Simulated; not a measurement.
# Rh6As4YbC, PBEsol: a self-consistent calculation at fixed positions

Program: an electronic-structure code (development build), plane waves with its own PAW datasets. The cell is a crystal's, with a point defect. It was generated, and needn't be a real material.

## Input

Lengths are in Å, energies in eV and positions fractional. Keys for the starting density, mixing and convergence are left out.

```yaml
crystal:
  lattice:
    - [7.53208, 0.13425, -0.147936]
    - [-3.649776, 6.386524, 0.026499]
    - [-0.077068, -0.028555, 3.78802]
  atoms:
    - { symbol: Rh, position: [0.221943, 0.796575, 0.482781] }
    - { symbol: Rh, position: [0.606898, 0.811837, 0.500087] }
    - { symbol: Rh, position: [0.185064, 0.397985, 0.528746] }
    - { symbol: As, position: [0.815113, 0.200592, 0.558175] }
    - { symbol: As, position: [0.371952, 0.180245, 0.523072] }
    - { symbol: As, position: [0.799179, 0.621648, 0.488864] }
    - { symbol: As, position: [0.338469, 0.664868, 0.018662] }
    - { symbol: Yb, position: [0.982396, 0.986847, 0.039463] }
    - { symbol: Rh, position: [0.530659, 0.474763, 0.015681] }
    - { symbol: Rh, position: [0.940779, 0.484093, 0.974419] }
    - { symbol: Rh, position: [0.534848, 0.071145, 0.005257] }
    - { symbol: C, position: [0.645975, 0.313186, 0.52668] }
kpoints:
  mp_grid: { grid: [3, 3, 5], shift: [0.5, 0.5, 0.0] }
magnetization:
  spin_polarized: false
scf:
  occupations: { method: fermi_dirac, width: 0.0855 }
  lower_state_search: "off"
hamiltonian:
  pseudopotentials: { kind: paw }
  xc: pbesol
total_charge: 1
basis:
  ecutwfc: 420
```

## Result

- Free energy: -71226.7861 eV per cell, -5935.5655 eV per atom (its zero depends on the PAW datasets)
- Energy extrapolated to zero smearing: -71226.6657 eV per cell
- Valence electrons: 189
- k-points at the start of the run: 23
- Spin: not polarised

Electrons near each atom are the smooth valence density's integral over a sphere (radii in Å: Rh 1.40, As 1.40, Yb 1.40, C 1.06). The spheres may overlap, only waves up to 11 Å⁻¹ are summed, and the values aren't ionic charges.

| Atom | Electrons |
|---|---|
| Rh 1 | 16.30 |
| Rh 2 | 16.32 |
| Rh 3 | 16.28 |
| As 4 | 14.77 |
| As 5 | 14.67 |
| As 6 | 14.49 |
| As 7 | 14.50 |
| Yb 8 | 21.97 |
| Rh 9 | 16.29 |
| Rh 10 | 16.29 |
| Rh 11 | 16.30 |
| C 12 | 4.08 |

Long-wave Fourier components of the smooth valence density, as its integral over the cell times exp(-iG·r), in electrons:

| h k l | d, Å | Re | Im |
|---|---|---|---|
| 1 0 0 | 6.602 | -6.50 | 1.48 |
| 0 1 0 | 6.450 | -5.08 | 3.54 |
| 1 -1 0 | 6.402 | -6.74 | 3.54 |
| 1 1 0 | 3.792 | 4.70 | 1.42 |
| 0 0 1 | 3.785 | -6.77 | 0.78 |
| 2 -1 0 | 3.762 | 9.07 | 7.35 |
| 1 -2 0 | 3.678 | 9.06 | -1.94 |
| 1 0 -1 | 3.345 | 5.63 | 2.52 |
| 2 0 0 | 3.301 | 8.67 | 10.3 |
| 1 -1 -1 | 3.297 | 7.88 | 5.65 |
| 0 1 -1 | 3.285 | -8.01 | 6.08 |
| 0 1 1 | 3.245 | 11.1 | -2.86 |
| 1 0 1 | 3.226 | 1.07 | 2.78 |
| 0 2 0 | 3.225 | 10.0 | -7.09 |

This state isn't known to be the ground state.
